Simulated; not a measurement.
# Cs2Te2Pt6, a composed functional: a self-consistent calculation at fixed positions

Program: an electronic-structure code (development build), plane waves with its own PAW datasets. The cell is a known structure type with other elements put in, then strained and with its atoms displaced. It was generated, and needn't be a real material.

## Input

Lengths are in Å, energies in eV and positions fractional. Keys for the starting density, mixing and convergence are left out.

```yaml
crystal:
  lattice:
    - [3.239654, 5.949252, -0.173679]
    - [-3.498701, 6.098813, -0.066901]
    - [-0.093153, -0.121176, 6.315078]
  atoms:
    - { symbol: Cs, position: [0.302751, 0.324702, 0.630671] }
    - { symbol: Cs, position: [0.673848, 0.661834, 0.144386] }
    - { symbol: Te, position: [0.989611, 0.995844, 0.379766] }
    - { symbol: Te, position: [0.016768, 0.003986, 0.893432] }
    - { symbol: Pt, position: [0.334859, 0.834085, 0.633702] }
    - { symbol: Pt, position: [0.157721, 0.165839, 0.12565] }
    - { symbol: Pt, position: [0.839583, 0.318308, 0.655058] }
    - { symbol: Pt, position: [0.668718, 0.17097, 0.145413] }
    - { symbol: Pt, position: [0.80842, 0.854244, 0.605683] }
    - { symbol: Pt, position: [0.16503, 0.66764, 0.130424] }
kpoints:
  mp_grid: { grid: [2, 2, 2], shift: [0, 0, 0] }
magnetization:
  spin_polarized: false
scf:
  occupations: { method: fermi_dirac }
hamiltonian:
  pseudopotentials: { kind: paw }
  xc:
    exchange: pbe
    correlation: pbe
    exx: { coeff: 0.187, omega: 0.137 }
basis:
  ecutwfc: 420
```

## Result

The hybrid ran on the mesh above. Its free energy and density were then corrected to a 3×3×3 mesh, by adding the change that a PBE run showed between the two meshes.

- Free energy: -100458.0249 eV per cell, -10045.8025 eV per atom (its zero depends on the PAW datasets)
- Valence electrons: 158
- k-points at the start of the run: 8
- Spin: not polarised

Electrons near each atom are the smooth valence density's integral over a sphere (radii in Å: Cs 1.40, Te 1.40, Pt 1.40). The spheres may overlap, only waves up to 11 Å⁻¹ are summed, and the values aren't ionic charges.

| Atom | Electrons |
|---|---|
| Cs 1 | 6.73 |
| Cs 2 | 6.72 |
| Te 3 | 14.69 |
| Te 4 | 14.71 |
| Pt 5 | 17.01 |
| Pt 6 | 17.14 |
| Pt 7 | 17.05 |
| Pt 8 | 17.10 |
| Pt 9 | 16.97 |
| Pt 10 | 17.01 |

Long-wave Fourier components of the smooth valence density, as its integral over the cell times exp(-iG·r), in electrons:

| h k l | d, Å | Re | Im |
|---|---|---|---|
| 0 0 1 | 6.309 | 0.01 | -1.97 |
| 1 1 0 | 6.016 | 36.3 | -2.05 |
| 0 1 0 | 5.989 | 39.3 | -2.21 |
| 1 0 0 | 5.766 | 36.5 | 0.55 |
| 1 1 -1 | 4.444 | -13.1 | 5.73 |
| 0 1 1 | 4.362 | -10.8 | -11.9 |
| 1 0 -1 | 4.358 | 10.8 | -12.0 |
| 0 1 -1 | 4.326 | 4.22 | -12.1 |
| 1 1 1 | 4.269 | 19.5 | 3.69 |
| 1 0 1 | 4.161 | -4.80 | -14.6 |
| 1 2 0 | 3.515 | 3.70 | -1.62 |
| 2 1 0 | 3.380 | 3.06 | -1.77 |
| 1 -1 0 | 3.366 | 3.08 | 5.13 |
| 0 0 2 | 3.155 | -4.69 | -54.3 |

This state isn't known to be the ground state.
